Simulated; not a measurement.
# SrN2C, PBE: a self-consistent calculation at fixed positions

Program: an electronic-structure code (development build), plane waves with its own PAW datasets. The cell is strained, with displaced atoms. It was generated, and needn't be a real material.

## Input

Lengths are in Å, energies in eV and positions fractional. Keys for the starting density, mixing and convergence are left out.

```yaml
crystal:
  lattice:
    - [1.915561, 3.354341, 0.073402]
    - [-1.931339, 3.36345, 0.08465]
    - [-1.940262, 1.239231, 5.004206]
  atoms:
    - { symbol: Sr, position: [0.510773, 0.979261, 0.498562] }
    - { symbol: "N", position: [0.088555, 0.819744, 0.25484] }
    - { symbol: "N", position: [0.924071, 0.151849, 0.75767] }
    - { symbol: C, position: [0.003101, 0.010309, 0.001169] }
kpoints:
  mp_grid: { grid: [6, 6, 4], shift: [0.5, 0.5, 0.5] }
magnetization:
  spin_polarized: false
scf:
  occupations: { method: methfessel_paxton, width: 0.0288 }
  lower_state_search: "off"
hamiltonian:
  pseudopotentials: { kind: paw }
  xc: pbe
basis:
  ecutwfc: 420
```

## Result

- Free energy: -4566.3657 eV per cell, -1141.5914 eV per atom (its zero depends on the PAW datasets)
- Energy extrapolated to zero smearing: -4566.3657 eV per cell
- Valence electrons: 24
- k-points at the start of the run: 72
- Spin: not polarised

Electrons near each atom are the smooth valence density's integral over a sphere (radii in Å: Sr 1.40, N 1.02, C 1.06). The spheres may overlap, only waves up to 11 Å⁻¹ are summed, and the values aren't ionic charges.

| Atom | Electrons |
|---|---|
| Sr 1 | 8.13 |
| N 2 | 5.30 |
| N 3 | 5.38 |
| C 4 | 5.19 |

Long-wave Fourier components of the smooth valence density, as the integral over the cell of the density times exp(-iG·r), in electrons:

| h k l | d, Å | Re | Im |
|---|---|---|---|
| 0 0 1 | 4.968 | -4.05 | -0.11 |
| 0 1 1 | 3.283 | 3.75 | -0.56 |
| 1 0 0 | 3.264 | 3.72 | 0.05 |
| 1 1 0 | 3.242 | 3.65 | -0.20 |
| 1 1 1 | 3.115 | 10.8 | 0.19 |
| 1 0 -1 | 3.021 | 10.4 | -0.39 |
| 0 1 0 | 3.019 | 10.4 | 0.79 |
| 0 1 2 | 2.524 | 2.47 | 0.41 |
| 1 0 1 | 2.506 | 2.50 | -0.03 |
| 0 0 2 | 2.484 | -0.55 | 0.52 |
| 1 1 -1 | 2.438 | 2.31 | -0.18 |
| 1 1 2 | 2.282 | -6.17 | -0.23 |
| 1 0 -2 | 2.201 | -5.82 | 0.05 |
| 0 1 -1 | 2.195 | -5.74 | -0.98 |

This state isn't known to be the ground state.
